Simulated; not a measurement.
# InKRb2F6, PBE: a self-consistent calculation at fixed positions

Program: an electronic-structure code (development build), plane waves with its own PAW datasets. The cell is strained, with displaced atoms. It was generated, and needn't be a real material.

## Input

Lengths are in Å, energies in eV and positions fractional. Keys for the starting density, mixing and convergence are left out.

```yaml
crystal:
  lattice:
    - [0.03602, 4.414754, 4.410272]
    - [4.634404, -0.084797, 4.531089]
    - [4.570062, 4.471229, -0.020455]
  atoms:
    - { symbol: In, position: [0.003862, 0.005744, 0.999856] }
    - { symbol: K, position: [0.498299, 0.49935, 0.50051] }
    - { symbol: Rb, position: [0.252186, 0.256191, 0.237066] }
    - { symbol: Rb, position: [0.753401, 0.756804, 0.744727] }
    - { symbol: F, position: [0.229999, 0.221124, 0.778443] }
    - { symbol: F, position: [0.772261, 0.774241, 0.232075] }
    - { symbol: F, position: [0.763273, 0.227922, 0.236527] }
    - { symbol: F, position: [0.224807, 0.77675, 0.766151] }
    - { symbol: F, position: [0.221159, 0.771749, 0.228215] }
    - { symbol: F, position: [0.76305, 0.234423, 0.778322] }
kpoints:
  mp_grid: { grid: [4, 4, 4], shift: [0.5, 0.0, 0.5] }
magnetization:
  spin_polarized: false
scf:
  occupations: { method: fermi_dirac }
  lower_state_search: "off"
hamiltonian:
  pseudopotentials: { kind: paw }
  xc: pbe
basis:
  ecutwfc: 420
```

## Result

- Free energy: -18530.7908 eV per cell, -1853.0791 eV per atom (its zero depends on the PAW datasets)
- Energy extrapolated to zero smearing: -18530.7908 eV per cell
- Valence electrons: 82
- k-points at the start of the run: 32
- Spin: not polarised

Electrons near each atom are the smooth valence density's integral over a sphere (radii in Å: In 1.40, K 1.40, Rb 1.40, F 0.96). The spheres may overlap, only waves up to 11 Å⁻¹ are summed, and the values aren't ionic charges.

| Atom | Electrons |
|---|---|
| In 1 | 11.88 |
| K 2 | 7.97 |
| Rb 3 | 7.44 |
| Rb 4 | 7.44 |
| F 5 | 6.74 |
| F 6 | 6.71 |
| F 7 | 6.71 |
| F 8 | 6.70 |
| F 9 | 6.73 |
| F 10 | 6.71 |

Long-wave Fourier components of the smooth valence density, as its integral over the cell times exp(-iG·r), in electrons:

| h k l | d, Å | Re | Im |
|---|---|---|---|
| 0 1 0 | 5.319 | 8.96 | -0.41 |
| 0 0 1 | 5.220 | 8.67 | -0.08 |
| 1 1 1 | 5.186 | 8.66 | -0.66 |
| 1 0 0 | 5.131 | 8.22 | -0.16 |
| 0 1 1 | 4.583 | 17.4 | -1.00 |
| 1 0 1 | 4.484 | 17.6 | -1.15 |
| 1 1 0 | 4.478 | 17.6 | 0.83 |
| 1 2 1 | 3.239 | 12.0 | -1.04 |
| 0 1 -1 | 3.220 | 11.9 | -1.75 |
| 1 -1 0 | 3.214 | 11.7 | -1.25 |
| 1 1 2 | 3.196 | 11.6 | -0.53 |
| 1 0 -1 | 3.168 | 11.3 | -0.78 |
| 2 1 1 | 3.120 | 11.4 | -0.38 |
| 0 2 1 | 2.782 | 0.75 | -0.42 |

This state isn't known to be the ground state.
